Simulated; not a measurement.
# Br4Rb2I2Pd, LDA: a self-consistent calculation at fixed positions

Program: an electronic-structure code (development build), plane waves with its own PAW datasets. The cell is strained, with displaced atoms. It was generated, and needn't be a real material.

## Input

Lengths are in Å, energies in eV and positions fractional. Keys for the starting density, mixing and convergence are left out.

```yaml
crystal:
  lattice:
    - [-4.052947, 4.089158, 4.367513]
    - [4.124612, -4.182862, 4.521647]
    - [4.008396, 4.138311, -4.45485]
  atoms:
    - { symbol: Br, position: [0.244425, 0.215962, 0.447464] }
    - { symbol: Br, position: [0.18107, 0.791013, 0.975997] }
    - { symbol: Br, position: [0.790396, 0.759641, 0.555509] }
    - { symbol: Br, position: [0.812343, 0.205588, 0.997085] }
    - { symbol: Rb, position: [0.277545, 0.757934, 0.522943] }
    - { symbol: Rb, position: [0.756492, 0.258425, 0.524651] }
    - { symbol: I, position: [0.358516, 0.373134, 0.020015] }
    - { symbol: I, position: [0.6285, 0.628149, 0.984598] }
    - { symbol: Pd, position: [0.019769, 0.98338, 0.972882] }
kpoints:
  mp_grid: { grid: [3, 3, 3], shift: [0.0, 0.0, 0.0] }
magnetization:
  spin_polarized: false
scf:
  occupations: { method: fermi_dirac, width: 0.0487 }
  lower_state_search: "off"
hamiltonian:
  pseudopotentials: { kind: paw }
  xc: lda
basis:
  ecutwfc: 420
```

## Result

- Free energy: -38679.6014 eV per cell, -4297.7335 eV per atom (its zero depends on the PAW datasets)
- Energy extrapolated to zero smearing: -38679.6014 eV per cell
- Valence electrons: 98
- k-points at the start of the run: 14
- Spin: not polarised

Electrons near each atom are the smooth valence density's integral over a sphere (radii in Å: Br 1.40, Rb 1.40, I 1.40, Pd 1.40). The spheres may overlap, only waves up to 11 Å⁻¹ are summed, and the values aren't ionic charges.

| Atom | Electrons |
|---|---|
| Br 1 | 6.01 |
| Br 2 | 6.53 |
| Br 3 | 6.10 |
| Br 4 | 6.08 |
| Rb 5 | 7.42 |
| Rb 6 | 7.43 |
| I 7 | 15.15 |
| I 8 | 15.15 |
| Pd 9 | 17.65 |

Long-wave Fourier components of the smooth valence density, as its integral over the cell times exp(-iG·r), in electrons:

| h k l | d, Å | Re | Im |
|---|---|---|---|
| 0 1 -1 | 6.101 | 3.94 | -1.32 |
| 0 1 0 | 6.048 | 0.02 | 1.82 |
| 1 0 0 | 5.974 | 1.72 | -2.72 |
| 1 0 -1 | 5.952 | 5.49 | -5.86 |
| 1 -1 0 | 5.814 | 32.7 | -3.65 |
| 0 0 1 | 5.753 | 31.0 | 5.36 |
| 1 1 -1 | 4.443 | 15.9 | -3.63 |
| 1 -1 1 | 4.113 | 35.4 | -1.37 |
| 1 -1 -1 | 4.066 | 33.2 | -0.86 |
| 0 2 -1 | 3.576 | 20.9 | 2.55 |
| 1 1 -2 | 3.522 | 15.5 | -4.55 |
| 1 1 0 | 3.511 | 21.0 | -1.42 |
| 2 0 -1 | 3.486 | 17.8 | -7.64 |
| 1 -2 1 | 3.437 | -7.24 | -3.40 |

This state isn't known to be the ground state.
